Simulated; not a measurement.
# CaMg2As2, a composed functional: a self-consistent calculation at fixed positions

Program: an electronic-structure code (development build), plane waves with its own PAW datasets. The cell matches entry 7221199 of the Crystallography Open Database, at 1.012 times its volume per atom.

## Input

Lengths are in Å, energies in eV and positions fractional. Keys for the starting density, mixing and convergence are left out.

```yaml
crystal:
  lattice:
    - [2.178286, 3.772903, 0.0]
    - [-2.178286, 3.772903, 0.0]
    - [0.0, 0.0, 7.157227]
  atoms:
    - { symbol: Ca, position: [0.0, 0.0, 0.0] }
    - { symbol: Mg, position: [0.3333, 0.3334, 0.6342] }
    - { symbol: Mg, position: [0.6667, 0.6666, 0.3658] }
    - { symbol: As, position: [0.3333, 0.3334, 0.2507] }
    - { symbol: As, position: [0.6667, 0.6666, 0.7493] }
kpoints:
  mp_grid: { grid: [3, 3, 2], shift: [0, 0, 0] }
magnetization:
  spin_polarized: false
scf:
  occupations: { method: cold, width: 0.0322 }
hamiltonian:
  pseudopotentials: { kind: paw }
  xc:
    exchange: pbe
    correlation: pbe
    exx: { coeff: 0.118, omega: 0.217 }
basis:
  ecutwfc: 420
```

## Result

The hybrid ran on the mesh above. Its free energy and density were then corrected to a 5×5×3 mesh, by adding the change that a PBE run showed between the two meshes.

- Free energy: -15383.3960 eV per cell, -3076.6792 eV per atom (its zero depends on the PAW datasets)
- Valence electrons: 60
- k-points at the start of the run: 8
- Spin: not polarised

Electrons near each atom are the smooth valence density's integral over a sphere (radii in Å: Ca 1.40, Mg 1.40, As 1.40). The spheres may overlap, only waves up to 11 Å⁻¹ are summed, and the values aren't ionic charges.

| Atom | Electrons |
|---|---|
| Ca 1 | 8.38 |
| Mg 2 | 9.00 |
| Mg 3 | 9.00 |
| As 4 | 14.22 |
| As 5 | 14.22 |

Long-wave Fourier components of the smooth valence density, as its integral over the cell times exp(-iG·r), in electrons:

| h k l | d, Å | Re | Im |
|---|---|---|---|
| 0 0 1 | 7.157 | -3.62 | 0.00 |
| 1 0 0 | 3.773 | -12.8 | 0.00 |
| 1 1 0 | 3.773 | -12.8 | 0.00 |
| 0 1 0 | 3.773 | -12.8 | 0.00 |
| 0 0 2 | 3.579 | -18.0 | 0.00 |
| 1 0 1 | 3.338 | 1.81 | 0.00 |
| 1 0 -1 | 3.338 | 20.3 | 0.00 |
| 1 1 1 | 3.338 | 20.3 | 0.00 |
| 1 1 -1 | 3.338 | 1.81 | 0.00 |
| 0 1 1 | 3.338 | 1.82 | 0.00 |
| 0 1 -1 | 3.338 | 20.3 | 0.00 |
| 1 0 2 | 2.596 | 3.48 | 0.00 |
| 1 0 -2 | 2.596 | 26.0 | 0.00 |
| 1 1 2 | 2.596 | 26.0 | 0.00 |

This state isn't known to be the ground state.
